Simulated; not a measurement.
# Cu2Rh4Se8, a composed functional: a self-consistent calculation at fixed positions

Program: an electronic-structure code (development build), plane waves with its own PAW datasets. The cell is a known structure type with other elements put in, then strained and with its atoms displaced. It was generated, and needn't be a real material.

## Input

Lengths are in Å, energies in eV and positions fractional. Keys for the starting density, mixing and convergence are left out.

```yaml
crystal:
  lattice:
    - [-0.117615, 4.969426, 5.089654]
    - [5.029156, -0.185891, 5.157931]
    - [5.053468, 5.062016, -0.210204]
  atoms:
    - { symbol: Cu, position: [0.984569, 0.013596, 0.992562] }
    - { symbol: Cu, position: [0.263073, 0.249441, 0.237844] }
    - { symbol: Rh, position: [0.572069, 0.612126, 0.640471] }
    - { symbol: Rh, position: [0.109597, 0.604012, 0.633888] }
    - { symbol: Rh, position: [0.653003, 0.633509, 0.123015] }
    - { symbol: Rh, position: [0.603539, 0.181968, 0.626728] }
    - { symbol: Se, position: [0.410245, 0.392787, 0.333518] }
    - { symbol: Se, position: [0.363436, 0.868501, 0.903414] }
    - { symbol: Se, position: [0.358208, 0.407929, 0.815817] }
    - { symbol: Se, position: [0.919196, 0.387655, 0.849575] }
    - { symbol: Se, position: [0.85341, 0.38169, 0.400343] }
    - { symbol: Se, position: [0.880191, 0.880165, 0.858115] }
    - { symbol: Se, position: [0.379789, 0.837943, 0.413] }
    - { symbol: Se, position: [0.847563, 0.889615, 0.403964] }
kpoints:
  mp_grid: { grid: [3, 3, 3], shift: [0.5, 0.5, 0.0] }
magnetization:
  spin_polarized: false
scf:
  occupations: { method: fermi_dirac, width: 0.0254 }
  lower_state_search: "off"
hamiltonian:
  pseudopotentials: { kind: paw }
  xc: { exchange: r2scan, correlation: pbesol }
basis:
  ecutwfc: 500
```

## Result

- Free energy: -82839.0917 eV per cell, -5917.0780 eV per atom (its zero depends on the PAW datasets)
- Energy extrapolated to zero smearing: -82839.0860 eV per cell
- Valence electrons: 234
- k-points at the start of the run: 14
- Spin: not polarised

Electrons near each atom are the smooth valence density's integral over a sphere (radii in Å: Cu 1.40, Rh 1.40, Se 1.40). The spheres may overlap, only waves up to 11 Å⁻¹ are summed, and the values aren't ionic charges.

| Atom | Electrons |
|---|---|
| Cu 1 | 19.02 |
| Cu 2 | 18.58 |
| Rh 3 | 16.68 |
| Rh 4 | 16.79 |
| Rh 5 | 16.28 |
| Rh 6 | 16.57 |
| Se 7 | 15.18 |
| Se 8 | 15.06 |
| Se 9 | 15.99 |
| Se 10 | 15.45 |
| Se 11 | 15.28 |
| Se 12 | 15.29 |
| Se 13 | 15.39 |
| Se 14 | 15.05 |

Long-wave Fourier components of the smooth valence density, as its integral over the cell times exp(-iG·r), in electrons:

| h k l | d, Å | Re | Im |
|---|---|---|---|
| 0 0 1 | 6.062 | -8.24 | 13.9 |
| 0 1 0 | 6.027 | -15.3 | 3.21 |
| 1 0 0 | 5.923 | -7.25 | 2.98 |
| 1 1 1 | 5.744 | -15.6 | -2.76 |
| 1 1 0 | 5.222 | 8.99 | 2.82 |
| 1 0 1 | 5.102 | 14.8 | 3.88 |
| 0 1 1 | 5.098 | 7.78 | -2.72 |
| 0 1 -1 | 3.752 | 34.2 | 7.27 |
| 1 0 -1 | 3.700 | 29.6 | -11.9 |
| 1 -1 0 | 3.642 | 31.8 | 6.27 |
| 1 2 1 | 3.597 | 33.8 | 2.00 |
| 1 1 2 | 3.572 | 33.2 | -16.0 |
| 2 1 1 | 3.554 | 31.1 | -13.9 |
| 1 1 -1 | 3.203 | 20.1 | -31.4 |

This state isn't known to be the ground state.
